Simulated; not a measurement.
# Cs2PdCl4Se, r2SCAN with spin-orbit coupling: a self-consistent calculation at fixed positions

Program: an electronic-structure code (development build), plane waves with its own PAW datasets. The cell is a crystal's, with a point defect. It was generated, and needn't be a real material.

## Input

Lengths are in Å, energies in eV and positions fractional. Keys for the starting density, mixing and convergence are left out.

```yaml
crystal:
  lattice:
    - [7.750664, -0.053419, 0.020505]
    - [-0.053419, 7.556164, -0.136557]
    - [0.012938, -0.086165, 4.864528]
  atoms:
    - { symbol: Cs, position: [0.000361, 0.456124, 0.446539] }
    - { symbol: Cs, position: [0.491818, 0.023083, 0.530043] }
    - { symbol: Pd, position: [0.022692, 0.011083, 0.032437], spin: 1, spin_axis: [0.99997, -0.00689, 0.00265] }
    - { symbol: Cl, position: [0.212992, 0.254835, 0.021307] }
    - { symbol: Cl, position: [0.757514, 0.208427, 0.969468] }
    - { symbol: Cl, position: [0.77065, 0.780026, 0.019038] }
    - { symbol: Cl, position: [0.197704, 0.762476, 0.013742] }
    - { symbol: Se, position: [0.437048, 0.463866, 0.819721] }
kpoints:
  mp_grid: { grid: [3, 3, 4], shift: [0.5, 0.0, 0.5] }
magnetization:
  noncollinear: true
  spin_orbit: true
scf:
  occupations: { method: fermi_dirac }
hamiltonian:
  pseudopotentials: { kind: paw_fr }
  xc: r2scan
basis:
  ecutwfc: 500
```

## Result

- Free energy: -28140.3894 eV per cell, -3517.5487 eV per atom (its zero depends on the PAW datasets)
- Energy extrapolated to zero smearing: -28140.3533 eV per cell
- Valence electrons: 80
- k-points at the start of the run: 36
- Spin: spinor wavefunctions
- Total spin moment of the cell: about (1.8, 0.0, 0.0) μB

Electrons near each atom are the smooth valence density's integral over a sphere (radii in Å: Cs 1.40, Pd 1.40, Cl 1.28, Se 1.40). The spheres may overlap, only waves up to 11 Å⁻¹ are summed, and the values aren't ionic charges. The spin moments are the program's own, under a smooth weight round each atom that overlaps its neighbours', so an atom can show some of a neighbour's spin and they needn't add up to the total.

| Atom | Electrons | Spin moment (x, y, z), μB |
|---|---|---|
| Cs 1 | 6.70 | 0.00, 0.00, 0.00 |
| Cs 2 | 6.68 | 0.00, 0.00, 0.00 |
| Pd 3 | 17.12 | 0.07, 0.01, 0.01 |
| Cl 4 | 6.26 | 0.11, 0.00, 0.00 |
| Cl 5 | 6.18 | 0.04, 0.00, 0.00 |
| Cl 6 | 6.14 | 0.04, 0.00, 0.00 |
| Cl 7 | 6.21 | 0.06, 0.00, 0.00 |
| Se 8 | 14.60 | 0.81, 0.00, 0.00 |

Long-wave Fourier components of the smooth valence density, as its integral over the cell times exp(-iG·r), in electrons:

| h k l | d, Å | Re | Im |
|---|---|---|---|
| 1 0 0 | 7.750 | 7.39 | -7.92 |
| 0 1 0 | 7.552 | 5.39 | -7.35 |
| 1 -1 0 | 5.447 | 17.8 | 2.98 |
| 1 1 0 | 5.372 | 14.6 | 7.09 |
| 0 0 1 | 4.862 | 31.1 | 7.53 |
| 0 1 -1 | 4.156 | 7.21 | 11.5 |
| 1 0 1 | 4.128 | 15.0 | -19.5 |
| 1 0 -1 | 4.110 | 9.64 | 12.8 |
| 0 1 1 | 4.023 | 13.8 | -11.4 |
| 2 0 0 | 3.875 | 13.7 | 2.18 |
| 0 2 0 | 3.776 | 14.9 | 4.99 |
| 1 -1 1 | 3.681 | 24.5 | 7.70 |
| 1 1 -1 | 3.645 | 32.1 | -4.98 |
| 1 -1 -1 | 3.576 | 27.3 | -6.39 |

This state isn't known to be the ground state.
